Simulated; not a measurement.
# O6Ca2Pt2, r2SCAN: a self-consistent calculation at fixed positions

Program: an electronic-structure code (development build), plane waves with its own PAW datasets. The cell matches entry 4343862 of the Crystallography Open Database, at 1.028 times its volume per atom.

## Input

Lengths are in Å, energies in eV and positions fractional. Keys for the starting density, mixing and convergence are left out.

```yaml
crystal:
  lattice:
    - [3.152481, 0.0, 0.0]
    - [1.57624, -5.002464, 0.0]
    - [0.0, 0.0, -7.414769]
  atoms:
    - { symbol: O, position: [0.916, 0.168, 0.75] }
    - { symbol: O, position: [0.084, 0.832, 0.25] }
    - { symbol: Ca, position: [0.2508, 0.4984, 0.75] }
    - { symbol: Ca, position: [0.7492, 0.5016, 0.25] }
    - { symbol: O, position: [0.6245, 0.751, 0.9553] }
    - { symbol: O, position: [0.3755, 0.249, 0.4553] }
    - { symbol: O, position: [0.3755, 0.249, 0.0447] }
    - { symbol: O, position: [0.6245, 0.751, 0.5447] }
    - { symbol: Pt, position: [0.0, 0.0, 0.0] }
    - { symbol: Pt, position: [0.0, 0.0, 0.5] }
kpoints:
  mp_grid: { grid: [6, 4, 3], shift: [0.5, 0.0, 0.5] }
magnetization:
  spin_polarized: false
scf:
  occupations: { method: fermi_dirac }
  lower_state_search: "off"
hamiltonian:
  pseudopotentials: { kind: paw }
  xc: r2scan
basis:
  ecutwfc: 500
```

## Result

- Free energy: -32130.6863 eV per cell, -3213.0686 eV per atom (its zero depends on the PAW datasets)
- Energy extrapolated to zero smearing: -32130.6862 eV per cell
- Valence electrons: 92
- k-points at the start of the run: 24
- Spin: not polarised

Electrons near each atom are the smooth valence density's integral over a sphere (radii in Å: O 0.95, Ca 1.40, Pt 1.40). The spheres may overlap, only waves up to 11 Å⁻¹ are summed, and the values aren't ionic charges.

| Atom | Electrons |
|---|---|
| O 1 | 5.74 |
| O 2 | 5.74 |
| Ca 3 | 8.59 |
| Ca 4 | 8.59 |
| O 5 | 5.71 |
| O 6 | 5.71 |
| O 7 | 5.71 |
| O 8 | 5.71 |
| Pt 9 | 17.38 |
| Pt 10 | 17.38 |

Long-wave Fourier components of the smooth valence density, as its integral over the cell times exp(-iG·r), in electrons:

| h k l | d, Å | Re | Im |
|---|---|---|---|
| 0 1 0 | 5.003 | 19.2 | 0.00 |
| 0 1 1 | 4.147 | 3.49 | 0.00 |
| 0 1 -1 | 4.147 | -3.49 | 0.00 |
| 0 0 2 | 3.707 | 18.6 | 0.00 |
| 1 0 0 | 3.007 | 16.2 | 0.00 |
| 1 1 0 | 3.007 | 16.2 | 0.00 |
| 0 1 2 | 2.979 | 27.9 | 0.00 |
| 0 1 -2 | 2.979 | 27.9 | 0.00 |
| 1 0 1 | 2.786 | 2.93 | 0.00 |
| 1 0 -1 | 2.786 | -2.93 | 0.00 |
| 1 1 1 | 2.786 | -2.93 | 0.00 |
| 1 1 -1 | 2.786 | 2.93 | 0.00 |
| 0 2 0 | 2.501 | 7.41 | 0.00 |
| 0 2 1 | 2.370 | 6.03 | 0.00 |

This state isn't known to be the ground state.
